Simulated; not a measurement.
# Sc3Cu4, PBEsol: a self-consistent calculation at fixed positions

Program: an electronic-structure code (development build), plane waves with its own PAW datasets. The cell is a crystal's, with a point defect. It was generated, and needn't be a real material.

## Input

Lengths are in Å, energies in eV and positions fractional. Keys for the starting density, mixing and convergence are left out.

```yaml
crystal:
  lattice:
    - [3.253633, 3.212043, -3.308937]
    - [-3.334682, 3.321658, 3.337503]
    - [3.24187, -0.026241, 3.270931]
  atoms:
    - { symbol: Sc, position: [0.744251, 0.74723, 0.501641] }
    - { symbol: Sc, position: [0.496873, 0.005737, 0.999074] }
    - { symbol: Sc, position: [0.991449, 0.50734, 0.999528] }
    - { symbol: Cu, position: [0.008666, 0.990844, 0.000193], spin: 1, spin_axis: [-0.78, -0.49964, 0.37677] }
    - { symbol: Cu, position: [0.496962, 0.462106, 0.997427], spin: 1, spin_axis: [0.13044, 0.53966, 0.83172] }
    - { symbol: Cu, position: [0.73824, 0.235859, 0.491964], spin: 1, spin_axis: [-0.5909, 0.80658, 0.01639] }
    - { symbol: Cu, position: [0.258454, 0.767349, 0.507627], spin: 1, spin_axis: [0.13892, 0.01055, -0.99025] }
kpoints:
  mp_grid: { grid: [4, 4, 4], shift: [0.5, 0.5, 0.5] }
magnetization:
  noncollinear: true
  spin_orbit: false
scf:
  occupations: { method: fermi_dirac }
hamiltonian:
  pseudopotentials: { kind: paw }
  xc: pbesol
basis:
  ecutwfc: 420
```

## Result

- Free energy: -32688.2282 eV per cell, -4669.7469 eV per atom (its zero depends on the PAW datasets)
- Energy extrapolated to zero smearing: -32688.1177 eV per cell
- Valence electrons: 109
- k-points at the start of the run: 64
- Spin: spinor wavefunctions, with every site's spin moment under 0.01 μB

Electrons near each atom are the smooth valence density's integral over a sphere (radii in Å: Sc 1.40, Cu 1.40). The spheres may overlap, only waves up to 11 Å⁻¹ are summed, and the values aren't ionic charges.

| Atom | Electrons |
|---|---|
| Sc 1 | 9.44 |
| Sc 2 | 9.57 |
| Sc 3 | 9.46 |
| Cu 4 | 18.34 |
| Cu 5 | 18.34 |
| Cu 6 | 18.35 |
| Cu 7 | 18.37 |

Long-wave Fourier components of the smooth valence density, as its integral over the cell times exp(-iG·r), in electrons:

| h k l | d, Å | Re | Im |
|---|---|---|---|
| 0 1 0 | 5.416 | 3.76 | 5.87 |
| 1 0 0 | 5.297 | -2.56 | 7.86 |
| 1 -1 0 | 4.678 | -8.82 | -7.42 |
| 0 0 1 | 4.605 | 8.30 | 0.37 |
| 0 1 -1 | 3.516 | -0.97 | -9.40 |
| 0 1 1 | 3.501 | -4.06 | -9.84 |
| 1 0 -1 | 3.501 | 0.72 | -7.53 |
| 1 0 1 | 3.451 | 3.62 | -7.99 |
| 1 -1 -1 | 3.297 | 39.7 | -5.89 |
| 1 -1 1 | 3.267 | 39.8 | -5.32 |
| 1 1 0 | 3.266 | 39.4 | 3.61 |
| 1 -2 0 | 2.841 | -2.59 | -1.76 |
| 2 -1 0 | 2.789 | 0.65 | 5.77 |
| 0 2 0 | 2.708 | 4.46 | 7.36 |

This state isn't known to be the ground state.
